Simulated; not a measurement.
# Pt4Cr2Ho4, a composed functional: a self-consistent calculation at fixed positions

Program: an electronic-structure code (development build), plane waves with its own PAW datasets. The cell is a known structure type with other elements put in, at an estimated volume. It was generated, and needn't be a real material.

## Input

Lengths are in Å, energies in eV and positions fractional. Keys for the starting density, mixing and convergence are left out.

```yaml
crystal:
  lattice:
    - [4.81224366, 2.81798916, 0.0]
    - [4.81224366, -2.81798916, 0.0]
    - [1.56348778, 0.0, -7.42635561]
  atoms:
    - { symbol: Pt, position: [0.26294, 0.99504, 0.99585] }
    - { symbol: Pt, position: [0.00496, 0.73706, 0.50415] }
    - { symbol: Pt, position: [0.73706, 0.00496, 0.00415] }
    - { symbol: Pt, position: [0.99504, 0.26294, 0.49585] }
    - { symbol: Cr, position: [0.1086, 0.8914, 0.75] }
    - { symbol: Cr, position: [0.8914, 0.1086, 0.25] }
    - { symbol: Ho, position: [0.48166, 0.21886, 0.64868] }
    - { symbol: Ho, position: [0.78114, 0.51834, 0.85132] }
    - { symbol: Ho, position: [0.51834, 0.78114, 0.35132] }
    - { symbol: Ho, position: [0.21886, 0.48166, 0.14868] }
kpoints:
  mp_grid: { grid: [4, 4, 3], shift: [0.5, 0.5, 0.0] }
magnetization:
  spin_polarized: false
scf:
  occupations: { method: fermi_dirac, width: 0.0437 }
  lower_state_search: "off"
hamiltonian:
  pseudopotentials: { kind: paw }
  xc: { exchange: { b88: 0.29, rpbe: 0.71 }, correlation: pbe }
basis:
  ecutwfc: 420
```

## Result

- Free energy: -102284.8389 eV per cell, -10228.4839 eV per atom (its zero depends on the PAW datasets)
- Energy extrapolated to zero smearing: -102284.3858 eV per cell
- Valence electrons: 184
- k-points at the start of the run: 16
- Spin: not polarised

Electrons near each atom are the smooth valence density's integral over a sphere (radii in Å: Pt 1.40, Cr 1.40, Ho 1.40). The spheres may overlap, only waves up to 11 Å⁻¹ are summed, and the values aren't ionic charges.

| Atom | Electrons |
|---|---|
| Pt 1 | 17.18 |
| Pt 2 | 17.18 |
| Pt 3 | 17.18 |
| Pt 4 | 17.18 |
| Cr 5 | 13.61 |
| Cr 6 | 13.61 |
| Ho 7 | 19.00 |
| Ho 8 | 19.00 |
| Ho 9 | 19.00 |
| Ho 10 | 19.00 |

Long-wave Fourier components of the smooth valence density, as its integral over the cell times exp(-iG·r), in electrons:

| h k l | d, Å | Re | Im |
|---|---|---|---|
| 1 0 0 | 4.836 | 17.7 | 0.00 |
| 0 1 0 | 4.836 | 17.7 | 0.00 |
| 1 1 0 | 4.709 | -0.47 | 0.00 |
| 1 0 1 | 4.264 | -14.7 | 0.00 |
| 0 1 1 | 4.264 | 14.7 | 0.00 |
| 0 1 -1 | 3.870 | -1.33 | 0.00 |
| 1 0 -1 | 3.870 | 1.33 | 0.00 |
| 0 0 2 | 3.713 | 11.9 | 0.00 |
| 1 1 2 | 3.261 | 37.7 | 0.00 |
| 0 1 2 | 3.108 | -15.9 | 0.00 |
| 1 0 2 | 3.108 | -15.9 | 0.00 |
| 1 -1 0 | 2.818 | -5.06 | 0.00 |
| 0 1 -2 | 2.805 | 36.9 | 0.00 |
| 1 0 -2 | 2.805 | 36.9 | 0.00 |

This state isn't known to be the ground state.
